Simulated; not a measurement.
# Ir3Pt5, PBE: a self-consistent calculation at fixed positions

Program: an electronic-structure code (development build), plane waves with its own PAW datasets. The cell is a known structure type with other elements put in, then strained and with its atoms displaced. It was generated, and needn't be a real material.

## Input

Lengths are in Å, energies in eV and positions fractional. Keys for the starting density, mixing and convergence are left out.

```yaml
crystal:
  lattice:
    - [3.838677, 3.381815, 0.035008]
    - [4.085024, -3.647731, -0.074391]
    - [0.019361, -0.058052, -3.987746]
  atoms:
    - { symbol: Ir, position: [0.253404, 0.25431, 0.489717] }
    - { symbol: Ir, position: [0.74978, 0.755892, 0.499009] }
    - { symbol: Pt, position: [0.501952, 0.995464, 0.99894] }
    - { symbol: Pt, position: [0.006354, 0.495433, 0.006891] }
    - { symbol: Pt, position: [0.492421, 0.503347, 0.987516] }
    - { symbol: Ir, position: [0.011039, 0.001313, 0.999152] }
    - { symbol: Pt, position: [0.218417, 0.769208, 0.509885] }
    - { symbol: Pt, position: [0.773032, 0.216284, 0.494385] }
kpoints:
  mp_grid: { grid: [4, 4, 5], shift: [0.5, 0.5, 0.5] }
magnetization:
  spin_polarized: false
scf:
  occupations: { method: fermi_dirac }
  lower_state_search: "off"
hamiltonian:
  pseudopotentials: { kind: paw }
  xc: pbe
basis:
  ecutwfc: 420
```

## Result

- Free energy: -98417.5336 eV per cell, -12302.1917 eV per atom (its zero depends on the PAW datasets)
- Energy extrapolated to zero smearing: -98417.3982 eV per cell
- Valence electrons: 141
- k-points at the start of the run: 40
- Spin: not polarised

Electrons near each atom are the smooth valence density's integral over a sphere (radii in Å: Ir 1.40, Pt 1.40). The spheres may overlap, only waves up to 11 Å⁻¹ are summed, and the values aren't ionic charges.

| Atom | Electrons |
|---|---|
| Ir 1 | 16.30 |
| Ir 2 | 16.32 |
| Pt 3 | 17.42 |
| Pt 4 | 17.41 |
| Pt 5 | 17.28 |
| Ir 6 | 16.46 |
| Pt 7 | 17.51 |
| Pt 8 | 17.45 |

Long-wave Fourier components of the smooth valence density, as its integral over the cell times exp(-iG·r), in electrons:

| h k l | d, Å | Re | Im |
|---|---|---|---|
| 0 1 0 | 5.436 | 4.18 | 0.42 |
| 1 0 0 | 5.079 | 3.74 | -1.94 |
| 0 0 1 | 3.986 | 0.96 | 0.10 |
| 1 1 0 | 3.955 | 0.85 | 2.29 |
| 1 -1 0 | 3.507 | -1.46 | 2.43 |
| 0 1 1 | 3.259 | -6.62 | -0.29 |
| 0 1 -1 | 3.171 | -3.02 | 0.23 |
| 1 0 -1 | 3.161 | -5.06 | -0.42 |
| 1 0 1 | 3.111 | -4.02 | -2.98 |
| 1 1 1 | 2.819 | -2.65 | -0.61 |
| 1 1 -1 | 2.796 | -2.64 | -4.89 |
| 0 2 0 | 2.718 | 2.03 | 0.03 |
| 1 -1 -1 | 2.673 | -0.56 | 0.17 |
| 1 -1 1 | 2.595 | 0.04 | 0.71 |

This state isn't known to be the ground state.
